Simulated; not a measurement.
# Ba2Fe2S4, r2SCAN: a self-consistent calculation at fixed positions

Program: an electronic-structure code (development build), plane waves with its own PAW datasets. The cell is a known structure type with other elements put in, then strained and with its atoms displaced. It was generated, and needn't be a real material.

## Input

Lengths are in Å, energies in eV and positions fractional. Keys for the starting density, mixing and convergence are left out.

```yaml
crystal:
  lattice:
    - [3.241956, 3.154666, -0.088985]
    - [3.285538, -3.197902, -0.014782]
    - [0.144029, 0.10218, -9.073623]
  atoms:
    - { symbol: Ba, position: [0.24035, 0.749029, 0.809561] }
    - { symbol: Ba, position: [0.749272, 0.236718, 0.206309] }
    - { symbol: Fe, position: [0.300072, 0.747435, 0.389693] }
    - { symbol: Fe, position: [0.721674, 0.259746, 0.594104] }
    - { symbol: S, position: [0.307445, 0.711394, 0.157418] }
    - { symbol: S, position: [0.768841, 0.288694, 0.835007] }
    - { symbol: S, position: [0.744947, 0.829808, 0.524594] }
    - { symbol: S, position: [0.205865, 0.248864, 0.507418] }
kpoints:
  mp_grid: { grid: [4, 4, 2], shift: [0.0, 0.0, 0.5] }
magnetization:
  spin_polarized: false
scf:
  occupations: { method: fermi_dirac }
  lower_state_search: "off"
hamiltonian:
  pseudopotentials: { kind: paw }
  xc: r2scan
basis:
  ecutwfc: 500
```

## Result

- Free energy: -24531.5929 eV per cell, -3066.4491 eV per atom (its zero depends on the PAW datasets)
- Energy extrapolated to zero smearing: -24531.4418 eV per cell
- Valence electrons: 76
- k-points at the start of the run: 16
- Spin: not polarised

Electrons near each atom are the smooth valence density's integral over a sphere (radii in Å: Ba 1.40, Fe 1.40, S 1.32). The spheres may overlap, only waves up to 11 Å⁻¹ are summed, and the values aren't ionic charges.

| Atom | Electrons |
|---|---|
| Ba 1 | 7.35 |
| Ba 2 | 7.35 |
| Fe 3 | 15.65 |
| Fe 4 | 16.03 |
| S 5 | 5.49 |
| S 6 | 5.42 |
| S 7 | 5.49 |
| S 8 | 5.36 |

Long-wave Fourier components of the smooth valence density, as its integral over the cell times exp(-iG·r), in electrons:

| h k l | d, Å | Re | Im |
|---|---|---|---|
| 0 0 1 | 9.068 | -24.1 | -0.26 |
| 0 1 0 | 4.583 | -0.61 | -0.46 |
| 0 0 2 | 4.534 | 2.68 | -0.09 |
| 1 0 0 | 4.519 | -6.32 | 0.88 |
| 1 0 1 | 4.109 | -8.45 | 1.52 |
| 0 1 1 | 4.100 | 9.95 | 1.43 |
| 0 1 -1 | 4.081 | -13.9 | 2.43 |
| 1 0 -1 | 3.984 | 15.8 | -4.94 |
| 1 0 2 | 3.265 | 21.4 | 1.31 |
| 1 1 0 | 3.262 | 31.5 | -2.45 |
| 0 1 2 | 3.232 | -20.1 | -2.22 |
| 0 1 -2 | 3.214 | 22.9 | -1.94 |
| 1 -1 0 | 3.175 | -30.2 | 4.79 |
| 1 0 -2 | 3.141 | -22.4 | 1.84 |

This state isn't known to be the ground state.
